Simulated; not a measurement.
# Ag3Bi3Se6, r2SCAN: a self-consistent calculation at fixed positions

Program: an electronic-structure code (development build), plane waves with its own PAW datasets. The cell is a known structure type with other elements put in, then strained and with its atoms displaced. It was generated, and needn't be a real material.

## Input

Lengths are in Å, energies in eV and positions fractional. Keys for the starting density, mixing and convergence are left out.

```yaml
crystal:
  lattice:
    - [2.129966, 3.676092, -0.002645]
    - [-2.124105, 3.672708, -0.002714]
    - [0.000324, -0.014491, 19.952344]
  atoms:
    - { symbol: Ag, position: [0.007888, 0.997413, 0.000364] }
    - { symbol: Ag, position: [0.325302, 0.348529, 0.677528] }
    - { symbol: Ag, position: [0.688501, 0.6252, 0.324812] }
    - { symbol: Bi, position: [0.029508, 0.97847, 0.503789] }
    - { symbol: Bi, position: [0.344077, 0.336883, 0.164371] }
    - { symbol: Bi, position: [0.655093, 0.679018, 0.843763] }
    - { symbol: Se, position: [0.963195, 0.035989, 0.258562] }
    - { symbol: Se, position: [0.018115, 0.028445, 0.751265] }
    - { symbol: Se, position: [0.338647, 0.314451, 0.925718] }
    - { symbol: Se, position: [0.673225, 0.633788, 0.08] }
    - { symbol: Se, position: [0.355668, 0.342109, 0.400963] }
    - { symbol: Se, position: [0.663061, 0.677615, 0.592617] }
kpoints:
  mp_grid: { grid: [5, 5, 1], shift: [0.0, 0.5, 0.0] }
magnetization:
  spin_polarized: false
scf:
  occupations: { method: fermi_dirac, width: 0.0176 }
  lower_state_search: "off"
hamiltonian:
  pseudopotentials: { kind: paw }
  xc: r2scan
basis:
  ecutwfc: 500
```

## Result

- Free energy: -92916.9840 eV per cell, -7743.0820 eV per atom (its zero depends on the PAW datasets)
- Energy extrapolated to zero smearing: -92916.9840 eV per cell
- Valence electrons: 198
- k-points at the start of the run: 13
- Spin: not polarised

Electrons near each atom are the smooth valence density's integral over a sphere (radii in Å: Ag 1.40, Bi 1.40, Se 1.40). The spheres may overlap, only waves up to 11 Å⁻¹ are summed, and the values aren't ionic charges.

| Atom | Electrons |
|---|---|
| Ag 1 | 17.89 |
| Ag 2 | 17.87 |
| Ag 3 | 17.97 |
| Bi 4 | 12.55 |
| Bi 5 | 12.58 |
| Bi 6 | 12.59 |
| Se 7 | 14.99 |
| Se 8 | 14.95 |
| Se 9 | 15.01 |
| Se 10 | 14.98 |
| Se 11 | 14.88 |
| Se 12 | 14.92 |

Long-wave Fourier components of the smooth valence density, as the integral over the cell of the density times exp(-iG·r), in electrons:

| h k l | d, Å | Re | Im |
|---|---|---|---|
| 0 0 1 | 19.952 | 4.20 | -0.99 |
| 0 0 2 | 9.976 | -4.00 | 1.91 |
| 0 0 3 | 6.651 | 25.6 | 1.96 |
| 0 0 4 | 4.988 | 1.21 | -3.76 |
| 0 0 5 | 3.990 | -7.41 | 5.66 |
| 1 0 0 | 3.684 | -0.86 | 0.74 |
| 0 1 0 | 3.679 | -4.82 | -5.91 |
| 1 1 0 | 3.674 | 4.93 | -4.64 |
| 1 0 -1 | 3.623 | -7.91 | -0.14 |
| 1 0 1 | 3.623 | 17.7 | 0.30 |
| 0 1 -1 | 3.619 | 3.97 | -8.03 |
| 0 1 1 | 3.618 | 8.86 | 2.70 |
| 1 1 -1 | 3.615 | 7.01 | 2.52 |
| 1 1 1 | 3.613 | 0.70 | -5.87 |

This state isn't known to be the ground state.
